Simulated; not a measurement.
# RhLa2In8, r2SCAN: a self-consistent calculation at fixed positions

Program: an electronic-structure code (development build), plane waves with its own PAW datasets. The cell is strained, with displaced atoms. It was generated, and needn't be a real material.

## Input

Lengths are in Å, energies in eV and positions fractional. Keys for the starting density, mixing and convergence are left out.

```yaml
crystal:
  lattice:
    - [4.763458, 0.087675, 0.138006]
    - [0.087675, 4.858301, -0.000377]
    - [0.36261, -0.00099, 12.63281]
  atoms:
    - { symbol: Rh, position: [0.996596, 0.03694, 0.99819] }
    - { symbol: La, position: [0.990178, 0.97419, 0.296502] }
    - { symbol: La, position: [0.019455, 0.967164, 0.678003] }
    - { symbol: In, position: [0.460316, 0.02595, 0.502416] }
    - { symbol: In, position: [0.05352, 0.506053, 0.474548] }
    - { symbol: In, position: [0.458915, 0.984928, 0.108173] }
    - { symbol: In, position: [0.010605, 0.507674, 0.10373] }
    - { symbol: In, position: [0.510504, 0.988286, 0.867433] }
    - { symbol: In, position: [0.043964, 0.516478, 0.872133] }
    - { symbol: In, position: [0.499281, 0.503468, 0.313715] }
    - { symbol: In, position: [0.519619, 0.474874, 0.687188] }
kpoints:
  mp_grid: { grid: [4, 4, 2], shift: [0.5, 0.0, 0.0] }
magnetization:
  spin_polarized: false
scf:
  occupations: { method: fermi_dirac, width: 0.025 }
  lower_state_search: "off"
hamiltonian:
  pseudopotentials: { kind: paw }
  xc: r2scan
basis:
  ecutwfc: 500
```

## Result

- Free energy: -63844.4741 eV per cell, -5804.0431 eV per atom (its zero depends on the PAW datasets)
- Energy extrapolated to zero smearing: -63844.4708 eV per cell
- Valence electrons: 143
- k-points at the start of the run: 16
- Spin: not polarised

Electrons near each atom are the smooth valence density's integral over a sphere (radii in Å: Rh 1.40, La 1.40, In 1.40). The spheres may overlap, only waves up to 11 Å⁻¹ are summed, and the values aren't ionic charges.

| Atom | Electrons |
|---|---|
| Rh 1 | 16.22 |
| La 2 | 8.22 |
| La 3 | 8.23 |
| In 4 | 11.48 |
| In 5 | 11.48 |
| In 6 | 11.47 |
| In 7 | 11.47 |
| In 8 | 11.43 |
| In 9 | 11.44 |
| In 10 | 11.46 |
| In 11 | 11.43 |

Long-wave Fourier components of the smooth valence density, as its integral over the cell times exp(-iG·r), in electrons:

| h k l | d, Å | Re | Im |
|---|---|---|---|
| 0 0 1 | 12.617 | 11.3 | 0.62 |
| 0 0 2 | 6.309 | 13.0 | 2.23 |
| 0 1 0 | 4.856 | 7.31 | -0.03 |
| 1 0 0 | 4.755 | 7.45 | -10.1 |
| 1 0 1 | 4.537 | 16.4 | -0.45 |
| 0 1 -1 | 4.535 | 14.8 | -1.63 |
| 0 1 1 | 4.529 | 17.2 | 1.48 |
| 1 0 -1 | 4.367 | 18.3 | 4.06 |
| 0 0 3 | 4.206 | 1.28 | -6.26 |
| 1 0 2 | 3.907 | 17.9 | -4.71 |
| 0 1 -2 | 3.851 | 17.6 | -0.16 |
| 0 1 2 | 3.845 | 15.3 | -8.94 |
| 1 0 -2 | 3.696 | 17.6 | -7.30 |
| 1 1 0 | 3.461 | -10.8 | 2.61 |

This state isn't known to be the ground state.
